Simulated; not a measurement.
# RbZn4As3, a composed functional: a self-consistent calculation at fixed positions

Program: an electronic-structure code (development build), plane waves with its own PAW datasets. The cell is strained, with displaced atoms. It was generated, and needn't be a real material.

## Input

Lengths are in Å, energies in eV and positions fractional. Keys for the starting density, mixing and convergence are left out.

```yaml
crystal:
  lattice:
    - [4.281202, 0.056683, -0.07126]
    - [0.056683, 4.058221, -0.05339]
    - [-0.176894, -0.132534, 10.130631]
  atoms:
    - { symbol: Rb, position: [0.977362, 0.007542, 0.500963] }
    - { symbol: Zn, position: [0.013629, 0.51578, 0.159578] }
    - { symbol: Zn, position: [0.478866, 0.99196, 0.157232] }
    - { symbol: Zn, position: [0.996087, 0.505374, 0.84026] }
    - { symbol: Zn, position: [0.490401, 0.991871, 0.831271] }
    - { symbol: As, position: [0.497275, 0.487167, 0.295862] }
    - { symbol: As, position: [0.519157, 0.536395, 0.70551] }
    - { symbol: As, position: [0.994286, 0.023982, 0.996985] }
kpoints:
  mp_grid: { grid: [4, 5, 2], shift: [0.0, 0.5, 0.0] }
magnetization:
  spin_polarized: false
scf:
  occupations: { method: fermi_dirac, width: 0.0696 }
  lower_state_search: "off"
hamiltonian:
  pseudopotentials: { kind: paw }
  xc: { exchange: pbe, correlation: lda }
basis:
  ecutwfc: 420
```

## Result

- Free energy: -31399.7073 eV per cell, -3924.9634 eV per atom (its zero depends on the PAW datasets)
- Energy extrapolated to zero smearing: -31399.7049 eV per cell
- Valence electrons: 102
- k-points at the start of the run: 22
- Spin: not polarised

Electrons near each atom are the smooth valence density's integral over a sphere (radii in Å: Rb 1.40, Zn 1.40, As 1.40). The spheres may overlap, only waves up to 11 Å⁻¹ are summed, and the values aren't ionic charges.

| Atom | Electrons |
|---|---|
| Rb 1 | 7.46 |
| Zn 2 | 11.28 |
| Zn 3 | 11.32 |
| Zn 4 | 11.31 |
| Zn 5 | 11.41 |
| As 6 | 14.24 |
| As 7 | 14.34 |
| As 8 | 14.31 |

Long-wave Fourier components of the smooth valence density, as its integral over the cell times exp(-iG·r), in electrons:

| h k l | d, Å | Re | Im |
|---|---|---|---|
| 0 0 1 | 10.124 | 22.5 | 0.79 |
| 0 0 2 | 5.062 | -20.6 | -0.10 |
| 1 0 0 | 4.278 | -6.40 | 0.04 |
| 0 1 0 | 4.056 | -6.19 | 1.97 |
| 1 0 -1 | 3.989 | 16.4 | -1.93 |
| 1 0 1 | 3.894 | 10.3 | -2.05 |
| 0 1 -1 | 3.799 | 15.1 | -1.57 |
| 0 1 1 | 3.732 | 9.27 | -0.02 |
| 0 0 3 | 3.375 | -13.0 | -1.46 |
| 1 0 -2 | 3.323 | 35.0 | 0.35 |
| 1 0 2 | 3.215 | 32.8 | 1.76 |
| 0 1 -2 | 3.205 | 29.6 | -3.47 |
| 0 1 2 | 3.127 | 33.6 | -4.49 |
| 1 1 0 | 2.983 | 0.43 | -4.11 |

This state isn't known to be the ground state.
